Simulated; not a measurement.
# BaEr3In2, PBE: a self-consistent calculation at fixed positions

Program: an electronic-structure code (development build), plane waves with its own PAW datasets. The cell is a crystal's, with a point defect. It was generated, and needn't be a real material.

## Input

Lengths are in Å, energies in eV and positions fractional. Keys for the starting density, mixing and convergence are left out.

```yaml
crystal:
  lattice:
    - [2.720048, 4.594686, -0.163822]
    - [-2.836082, 4.661678, -0.182795]
    - [0.023577, -0.248685, 6.723743]
  atoms:
    - { symbol: Ba, position: [0.991439, 0.995564, 0.017452], spin: 0.0 }
    - { symbol: Er, position: [0.959859, 0.0447, 0.513231], spin: 3.0 }
    - { symbol: Er, position: [0.263824, 0.386639, 0.782246], spin: 3.0 }
    - { symbol: Er, position: [0.653523, 0.661181, 0.22559], spin: 3.0 }
    - { symbol: In, position: [0.336431, 0.366614, 0.30487], spin: 0.0 }
    - { symbol: In, position: [0.593719, 0.68992, 0.716699], spin: 0.0 }
kpoints:
  mp_grid: { grid: [4, 4, 3], shift: [0.0, 0.5, 0.0] }
magnetization:
  spin_polarized: true
scf:
  occupations: { method: gaussian, width: 0.0427 }
hamiltonian:
  pseudopotentials: { kind: paw }
  xc: pbe
basis:
  ecutwfc: 420
```

## Result

- Free energy: -53407.7639 eV per cell, -8901.2940 eV per atom (its zero depends on the PAW datasets)
- Energy extrapolated to zero smearing: -53407.7505 eV per cell
- Valence electrons: 102
- k-points at the start of the run: 24
- Spin: collinear
- Total spin moment of the cell: about 7.6 μB

Electrons near each atom are the smooth valence density's integral over a sphere (radii in Å: Ba 1.40, Er 1.40, In 1.40). The spheres may overlap, only waves up to 11 Å⁻¹ are summed, and the values aren't ionic charges. The spin moments are the program's own, from other spheres that don't overlap.

| Atom | Electrons | Spin moment, μB |
|---|---|---|
| Ba 1 | 7.52 | 0.00 |
| Er 2 | 19.92 | 2.50 |
| Er 3 | 19.95 | 2.49 |
| Er 4 | 19.95 | 2.49 |
| In 5 | 11.58 | 0.00 |
| In 6 | 11.57 | 0.01 |

Long-wave Fourier components of the smooth valence density, as its integral over the cell times exp(-iG·r), in electrons:

| h k l | d, Å | Re | Im |
|---|---|---|---|
| 0 0 1 | 6.710 | -11.3 | 1.05 |
| 0 1 0 | 4.812 | -10.4 | 0.61 |
| 1 0 0 | 4.710 | -2.02 | -1.40 |
| 1 1 0 | 4.618 | 1.31 | -2.17 |
| 0 1 -1 | 3.993 | -22.3 | 5.69 |
| 1 1 -1 | 3.943 | -2.16 | 1.77 |
| 1 0 -1 | 3.917 | -26.7 | -9.30 |
| 0 1 1 | 3.832 | -1.97 | 4.88 |
| 1 0 1 | 3.796 | 7.25 | 2.21 |
| 1 1 1 | 3.679 | -24.1 | -1.37 |
| 0 0 2 | 3.355 | -23.8 | -0.09 |
| 1 1 -2 | 2.815 | 47.5 | 7.93 |
| 0 1 -2 | 2.810 | 26.1 | -1.85 |
| 1 -1 0 | 2.777 | 50.9 | 22.6 |

This state isn't known to be the ground state. An open f shell has many self-consistent states, and a run often ends in a higher one.
